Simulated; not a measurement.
# SnCs2S6, BLYP: a self-consistent calculation at fixed positions

Program: an electronic-structure code (development build), plane waves with its own PAW datasets. The cell is a known structure type with other elements put in, at an estimated volume. It was generated, and needn't be a real material.

## Input

Lengths are in Å, energies in eV and positions fractional. Keys for the starting density, mixing and convergence are left out.

```yaml
crystal:
  lattice:
    - [0.0, 4.993657, 4.993657]
    - [4.993657, 0.0, 4.993657]
    - [4.993657, 4.993657, 0.0]
  atoms:
    - { symbol: Sn, position: [0.0, 0.0, 0.0] }
    - { symbol: Cs, position: [0.25, 0.25, 0.25] }
    - { symbol: Cs, position: [0.75, 0.75, 0.75] }
    - { symbol: S, position: [0.755, 0.245, 0.245] }
    - { symbol: S, position: [0.245, 0.755, 0.245] }
    - { symbol: S, position: [0.245, 0.755, 0.755] }
    - { symbol: S, position: [0.755, 0.245, 0.755] }
    - { symbol: S, position: [0.245, 0.245, 0.755] }
    - { symbol: S, position: [0.755, 0.755, 0.245] }
kpoints:
  mp_grid: { grid: [3, 3, 3], shift: [0.0, 0.0, 0.0] }
magnetization:
  spin_polarized: false
scf:
  occupations: { method: methfessel_paxton, width: 0.071 }
  lower_state_search: "off"
hamiltonian:
  pseudopotentials: { kind: paw }
  xc: blyp
basis:
  ecutwfc: 420
```

## Result

- Free energy: -22858.0675 eV per cell, -2539.7853 eV per atom (its zero depends on the PAW datasets)
- Energy extrapolated to zero smearing: -22858.0648 eV per cell
- Valence electrons: 68
- k-points at the start of the run: 4
- Spin: not polarised

Electrons near each atom are the smooth valence density's integral over a sphere (radii in Å: Sn 1.40, Cs 1.40, S 1.32). The spheres may overlap, only waves up to 11 Å⁻¹ are summed, and the values aren't ionic charges.

| Atom | Electrons |
|---|---|
| Sn 1 | 12.55 |
| Cs 2 | 6.72 |
| Cs 3 | 6.72 |
| S 4 | 5.08 |
| S 5 | 5.08 |
| S 6 | 5.08 |
| S 7 | 5.08 |
| S 8 | 5.08 |
| S 9 | 5.08 |

Long-wave Fourier components of the smooth valence density, as its integral over the cell times exp(-iG·r), in electrons:

| h k l | d, Å | Re | Im |
|---|---|---|---|
| 0 0 1 | 5.766 | 12.5 | 0.00 |
| 0 1 0 | 5.766 | 12.5 | 0.00 |
| 1 0 0 | 5.766 | 12.5 | 0.00 |
| 1 1 1 | 5.766 | 12.5 | 0.00 |
| 0 1 1 | 4.994 | 8.26 | 0.00 |
| 1 0 1 | 4.994 | 8.26 | 0.00 |
| 1 1 0 | 4.994 | 8.26 | 0.00 |
| 0 1 -1 | 3.531 | 10.5 | 0.00 |
| 1 0 -1 | 3.531 | 10.5 | 0.00 |
| 1 1 2 | 3.531 | 10.5 | 0.00 |
| 1 2 1 | 3.531 | 10.5 | 0.00 |
| 1 -1 0 | 3.531 | 10.5 | 0.00 |
| 2 1 1 | 3.531 | 10.5 | 0.00 |
| 0 1 2 | 3.011 | 7.96 | 0.00 |

This state isn't known to be the ground state.
